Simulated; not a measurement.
# TiS2Ho, r2SCAN: a self-consistent calculation at fixed positions

Program: an electronic-structure code (development build), plane waves with its own PAW datasets. The cell is a known structure type with other elements put in, then strained and with its atoms displaced. It was generated, and needn't be a real material.

## Input

Lengths are in Å, energies in eV and positions fractional. Keys for the starting density, mixing and convergence are left out.

```yaml
crystal:
  lattice:
    - [1.923257, 3.202117, 0.026925]
    - [-1.801592, 3.131874, 0.020909]
    - [0.010761, 0.049405, 6.432375]
  atoms:
    - { symbol: Ti, position: [0.035711, 0.040936, 0.975821] }
    - { symbol: S, position: [0.291035, 0.350449, 0.235463] }
    - { symbol: S, position: [0.65458, 0.654662, 0.759705] }
    - { symbol: Ho, position: [0.993994, 0.955955, 0.508502] }
kpoints:
  mp_grid: { grid: [6, 6, 3], shift: [0.0, 0.5, 0.0] }
magnetization:
  spin_polarized: false
scf:
  occupations: { method: fermi_dirac, width: 0.0372 }
  lower_state_search: standard
hamiltonian:
  pseudopotentials: { kind: paw }
  xc: r2scan
basis:
  ecutwfc: 500
```

## Result

- Free energy: -15650.5107 eV per cell, -3912.6277 eV per atom (its zero depends on the PAW datasets)
- Energy extrapolated to zero smearing: -15650.4697 eV per cell
- Valence electrons: 45
- k-points at the start of the run: 54
- Spin: not polarised

Electrons near each atom are the smooth valence density's integral over a sphere (radii in Å: Ti 1.40, S 1.32, Ho 1.40). The spheres may overlap, only waves up to 11 Å⁻¹ are summed, and the values aren't ionic charges.

| Atom | Electrons |
|---|---|
| Ti 1 | 10.83 |
| S 2 | 5.50 |
| S 3 | 5.63 |
| Ho 4 | 19.15 |

Long-wave Fourier components of the smooth valence density, as its integral over the cell times exp(-iG·r), in electrons:

| h k l | d, Å | Re | Im |
|---|---|---|---|
| 0 0 1 | 6.432 | -7.51 | 2.59 |
| 1 0 0 | 3.264 | 19.5 | -1.64 |
| 0 0 2 | 3.216 | 15.4 | 0.61 |
| 1 1 0 | 3.165 | 17.3 | 0.34 |
| 0 1 0 | 3.157 | 17.5 | 1.99 |
| 1 0 1 | 2.923 | -11.0 | -1.19 |
| 1 0 -1 | 2.898 | -2.32 | -3.20 |
| 1 1 1 | 2.857 | -2.13 | -4.97 |
| 0 1 1 | 2.840 | -9.97 | -3.61 |
| 0 1 -1 | 2.828 | -2.32 | -7.19 |
| 1 1 -1 | 2.823 | -10.8 | -9.50 |
| 1 0 2 | 2.303 | 17.4 | -0.16 |
| 1 0 -2 | 2.279 | 17.0 | -1.08 |
| 1 1 2 | 2.273 | 17.7 | 1.58 |

This state isn't known to be the ground state.
